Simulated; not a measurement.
# SmHo2Sn2, PBE: a self-consistent calculation at fixed positions

Program: an electronic-structure code (development build), plane waves with its own PAW datasets. The cell is a known structure type with other elements put in, then strained and with its atoms displaced. It was generated, and needn't be a real material.

## Input

Lengths are in Å, energies in eV and positions fractional. Keys for the starting density, mixing and convergence are left out.

```yaml
crystal:
  lattice:
    - [-0.014464, 4.753904, -0.037771]
    - [4.801334, -0.014464, 0.09989]
    - [2.278667, 2.413116, -5.41595]
  atoms:
    - { symbol: Sm, position: [0.988661, 0.999298, 0.010984] }
    - { symbol: Ho, position: [0.754264, 0.257232, 0.507788] }
    - { symbol: Ho, position: [0.251637, 0.753543, 0.50054] }
    - { symbol: Sn, position: [0.391486, 0.36545, 0.242129] }
    - { symbol: Sn, position: [0.623407, 0.629121, 0.752762] }
kpoints:
  mp_grid: { grid: [4, 4, 4], shift: [0.0, 0.0, 0.0] }
magnetization:
  spin_polarized: false
scf:
  occupations: { method: fermi_dirac }
  lower_state_search: "off"
hamiltonian:
  pseudopotentials: { kind: paw }
  xc: pbe
basis:
  ecutwfc: 420
```

## Result

- Free energy: -42921.9217 eV per cell, -8584.3843 eV per atom (its zero depends on the PAW datasets)
- Energy extrapolated to zero smearing: -42920.9245 eV per cell
- Valence electrons: 86
- k-points at the start of the run: 36
- Spin: not polarised

Electrons near each atom are the smooth valence density's integral over a sphere (radii in Å: Sm 1.40, Ho 1.40, Sn 1.40). The spheres may overlap, only waves up to 11 Å⁻¹ are summed, and the values aren't ionic charges.

| Atom | Electrons |
|---|---|
| Sm 1 | 13.67 |
| Ho 2 | 19.30 |
| Ho 3 | 19.30 |
| Sn 4 | 12.66 |
| Sn 5 | 12.70 |

Long-wave Fourier components of the smooth valence density, as its integral over the cell times exp(-iG·r), in electrons:

| h k l | d, Å | Re | Im |
|---|---|---|---|
| 0 0 1 | 5.443 | -22.4 | 0.06 |
| 0 1 0 | 4.460 | -3.21 | -0.19 |
| 1 0 1 | 4.381 | -4.13 | 0.53 |
| 1 0 0 | 4.331 | -4.02 | 1.56 |
| 0 1 1 | 4.324 | -3.43 | -1.35 |
| 1 -1 0 | 3.386 | -1.75 | -0.95 |
| 1 1 1 | 3.368 | -1.53 | 2.12 |
| 0 1 -1 | 2.954 | 19.8 | 0.67 |
| 1 -1 1 | 2.929 | 34.1 | -0.24 |
| 1 0 2 | 2.906 | 21.0 | -0.83 |
| 1 1 0 | 2.887 | 34.9 | -0.77 |
| 1 0 -1 | 2.863 | 18.6 | 0.52 |
| 1 1 2 | 2.841 | 34.9 | -3.24 |
| 0 1 2 | 2.838 | 16.4 | -0.46 |

This state isn't known to be the ground state.
